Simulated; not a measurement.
# Si2NdPd2, r2SCAN: a self-consistent calculation at fixed positions

Program: an electronic-structure code (development build), plane waves with its own PAW datasets. The cell is a known structure type with other elements put in, at an estimated volume. It was generated, and needn't be a real material.

## Input

Lengths are in Å, energies in eV and positions fractional. Keys for the starting density, mixing and convergence are left out.

```yaml
crystal:
  lattice:
    - [0.0, 4.296975, 0.0]
    - [4.296975, 0.0, 0.0]
    - [2.148488, 2.148488, -5.014661]
  atoms:
    - { symbol: Si, position: [0.383, 0.383, 0.234] }
    - { symbol: Si, position: [0.617, 0.617, 0.766] }
    - { symbol: Nd, position: [0.0, 0.0, 0.0] }
    - { symbol: Pd, position: [0.75, 0.25, 0.5] }
    - { symbol: Pd, position: [0.25, 0.75, 0.5] }
kpoints:
  mp_grid: { grid: [5, 5, 4], shift: [0.5, 0.5, 0.0] }
magnetization:
  spin_polarized: false
scf:
  occupations: { method: gaussian, width: 0.2824 }
  lower_state_search: standard
hamiltonian:
  pseudopotentials: { kind: paw }
  xc: r2scan
basis:
  ecutwfc: 500
```

## Result

- Free energy: -22596.7501 eV per cell, -4519.3500 eV per atom (its zero depends on the PAW datasets)
- Energy extrapolated to zero smearing: -22596.5174 eV per cell
- Valence electrons: 58
- k-points at the start of the run: 51 (the crystal's symmetry wasn't imposed)
- Spin: not polarised

Electrons near each atom are the smooth valence density's integral over a sphere (radii in Å: Si 1.40, Nd 1.40, Pd 1.40). The spheres may overlap, only waves up to 11 Å⁻¹ are summed, and the values aren't ionic charges.

| Atom | Electrons |
|---|---|
| Si 1 | 3.53 |
| Si 2 | 3.53 |
| Nd 3 | 11.44 |
| Pd 4 | 17.45 |
| Pd 5 | 17.45 |

Long-wave Fourier components of the smooth valence density, as its integral over the cell times exp(-iG·r), in electrons:

| h k l | d, Å | Re | Im |
|---|---|---|---|
| 0 0 1 | 5.015 | -19.7 | 0.00 |
| 0 1 1 | 3.950 | 5.77 | 0.00 |
| 1 0 1 | 3.950 | 5.77 | 0.00 |
| 0 1 0 | 3.950 | 5.77 | 0.00 |
| 1 0 0 | 3.950 | 5.77 | 0.00 |
| 1 -1 0 | 3.038 | -14.8 | 0.00 |
| 1 1 1 | 3.038 | -14.8 | 0.00 |
| 0 1 2 | 2.639 | 6.17 | 0.00 |
| 1 0 2 | 2.639 | 6.18 | 0.00 |
| 0 1 -1 | 2.639 | 6.17 | 0.00 |
| 1 0 -1 | 2.639 | 6.18 | 0.00 |
| 1 1 2 | 2.599 | 25.9 | 0.00 |
| 1 -1 1 | 2.599 | 25.9 | 0.00 |
| 1 -1 -1 | 2.599 | 25.9 | 0.00 |

This state isn't known to be the ground state.
